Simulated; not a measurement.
# Sr6N2, PBE: a self-consistent calculation at fixed positions

Program: an electronic-structure code (development build), plane waves with its own PAW datasets. The cell is a known structure type with other elements put in, at an estimated volume. It was generated, and needn't be a real material.

## Input

Lengths are in Å, energies in eV and positions fractional. Keys for the starting density, mixing and convergence are left out.

```yaml
crystal:
  lattice:
    - [5.292442, 0.0, 0.0]
    - [-2.646221, 4.583395, 0.0]
    - [0.0, 0.0, 9.457708]
  atoms:
    - { symbol: Sr, position: [0.0, 0.0, 0.25] }
    - { symbol: Sr, position: [0.0, 0.0, 0.75] }
    - { symbol: Sr, position: [0.3333, 0.6667, 0.5839] }
    - { symbol: Sr, position: [0.6666, 0.3333, 0.0839] }
    - { symbol: Sr, position: [0.3333, 0.6667, 0.9161] }
    - { symbol: Sr, position: [0.6667, 0.3334, 0.4161] }
    - { symbol: "N", position: [0.3333, 0.6667, 0.25] }
    - { symbol: "N", position: [0.6666, 0.3333, 0.75] }
kpoints:
  mp_grid: { grid: [4, 4, 2], shift: [0.0, 0.0, 0.0] }
magnetization:
  spin_polarized: false
scf:
  occupations: { method: gaussian, width: 0.0459 }
  lower_state_search: "off"
hamiltonian:
  pseudopotentials: { kind: paw }
  xc: pbe
basis:
  ecutwfc: 420
```

## Result

- Free energy: -22027.6741 eV per cell, -2753.4593 eV per atom (its zero depends on the PAW datasets)
- Energy extrapolated to zero smearing: -22027.6668 eV per cell
- Valence electrons: 70
- k-points at the start of the run: 20
- Spin: not polarised

Electrons near each atom are the smooth valence density's integral over a sphere (radii in Å: Sr 1.40, N 1.02). The spheres may overlap, only waves up to 11 Å⁻¹ are summed, and the values aren't ionic charges.

| Atom | Electrons |
|---|---|
| Sr 1 | 8.08 |
| Sr 2 | 8.08 |
| Sr 3 | 8.11 |
| Sr 4 | 8.11 |
| Sr 5 | 8.11 |
| Sr 6 | 8.11 |
| N 7 | 4.36 |
| N 8 | 4.36 |

Long-wave Fourier components of the smooth valence density, as its integral over the cell times exp(-iG·r), in electrons:

| h k l | d, Å | Re | Im |
|---|---|---|---|
| 0 0 2 | 4.729 | -8.77 | 0.00 |
| 0 1 0 | 4.583 | -4.16 | 0.00 |
| 1 0 0 | 4.583 | -4.16 | 0.00 |
| 1 -1 0 | 4.583 | -4.16 | -0.01 |
| 0 1 1 | 4.125 | -3.40 | 0.00 |
| 0 1 -1 | 4.125 | 3.41 | 0.00 |
| 1 0 1 | 4.125 | 3.40 | 0.00 |
| 1 0 -1 | 4.125 | -3.41 | 0.00 |
| 1 -1 1 | 4.125 | -3.40 | 0.00 |
| 1 -1 -1 | 4.125 | 3.40 | 0.00 |
| 0 1 2 | 3.291 | -11.2 | 0.00 |
| 0 1 -2 | 3.291 | -11.2 | 0.00 |
| 1 0 2 | 3.291 | -11.2 | 0.00 |
| 1 0 -2 | 3.291 | -11.2 | 0.00 |

This state isn't known to be the ground state.
